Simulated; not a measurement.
# Cl4Bi4, PBE with spin-orbit coupling: a self-consistent calculation at fixed positions

Program: an electronic-structure code (development build), plane waves with its own PAW datasets. The cell is a known structure type with other elements put in, then strained and with its atoms displaced. It was generated, and needn't be a real material.

## Input

Lengths are in Å, energies in eV and positions fractional. Keys for the starting density, mixing and convergence are left out.

```yaml
crystal:
  lattice:
    - [0.0044, 3.956275, -0.009812]
    - [6.299168, -1.970994, -0.073544]
    - [2.929652, 0.025319, -8.997621]
  atoms:
    - { symbol: Cl, position: [0.871076, 0.707473, 0.628016] }
    - { symbol: Cl, position: [0.111426, 0.269125, 0.405205] }
    - { symbol: Bi, position: [0.185075, 0.368608, 0.720638] }
    - { symbol: Bi, position: [0.762167, 0.597376, 0.307629] }
    - { symbol: Bi, position: [0.827223, 0.677856, 0.986659] }
    - { symbol: Bi, position: [0.201195, 0.361557, 0.027367] }
    - { symbol: Cl, position: [0.549272, 0.066971, 0.76863] }
    - { symbol: Cl, position: [0.428293, 0.927885, 0.202136] }
kpoints:
  mp_grid: { grid: [5, 3, 2], shift: [0.5, 0.5, 0.5] }
magnetization:
  noncollinear: true
  spin_orbit: true
scf:
  occupations: { method: fermi_dirac }
hamiltonian:
  pseudopotentials: { kind: paw_fr }
  xc: pbe
basis:
  ecutwfc: 420
```

## Result

- Free energy: -54074.8361 eV per cell, -6759.3545 eV per atom (its zero depends on the PAW datasets)
- Energy extrapolated to zero smearing: -54074.8313 eV per cell
- Valence electrons: 88
- k-points at the start of the run: 15
- Spin: spinor wavefunctions, with every site's spin moment under 0.01 μB

Electrons near each atom are the smooth valence density's integral over a sphere (radii in Å: Cl 1.28, Bi 1.40). The spheres may overlap, only waves up to 11 Å⁻¹ are summed, and the values aren't ionic charges.

| Atom | Electrons |
|---|---|
| Cl 1 | 6.17 |
| Cl 2 | 6.17 |
| Bi 3 | 12.77 |
| Bi 4 | 12.74 |
| Bi 5 | 13.03 |
| Bi 6 | 13.06 |
| Cl 7 | 6.22 |
| Cl 8 | 6.18 |

Long-wave Fourier components of the smooth valence density, as its integral over the cell times exp(-iG·r), in electrons:

| h k l | d, Å | Re | Im |
|---|---|---|---|
| 0 0 1 | 8.960 | 12.7 | 0.72 |
| 0 1 0 | 5.968 | -23.4 | -0.28 |
| 0 1 1 | 5.922 | 5.96 | 3.94 |
| 0 0 2 | 4.480 | -4.54 | -0.75 |
| 0 1 -1 | 4.362 | -12.8 | 0.57 |
| 0 1 2 | 4.309 | -6.22 | 0.31 |
| 1 0 0 | 3.756 | 10.2 | -0.15 |
| 1 -1 0 | 3.755 | 15.5 | 0.32 |
| 1 0 1 | 3.603 | 7.69 | 0.21 |
| 1 -1 -1 | 3.588 | 11.4 | 2.06 |
| 1 -1 1 | 3.350 | -5.55 | 0.11 |
| 1 0 -1 | 3.340 | -7.65 | -4.96 |
| 0 2 1 | 3.151 | -7.12 | 0.43 |
| 0 1 -2 | 3.132 | -4.21 | 3.87 |

This state isn't known to be the ground state.
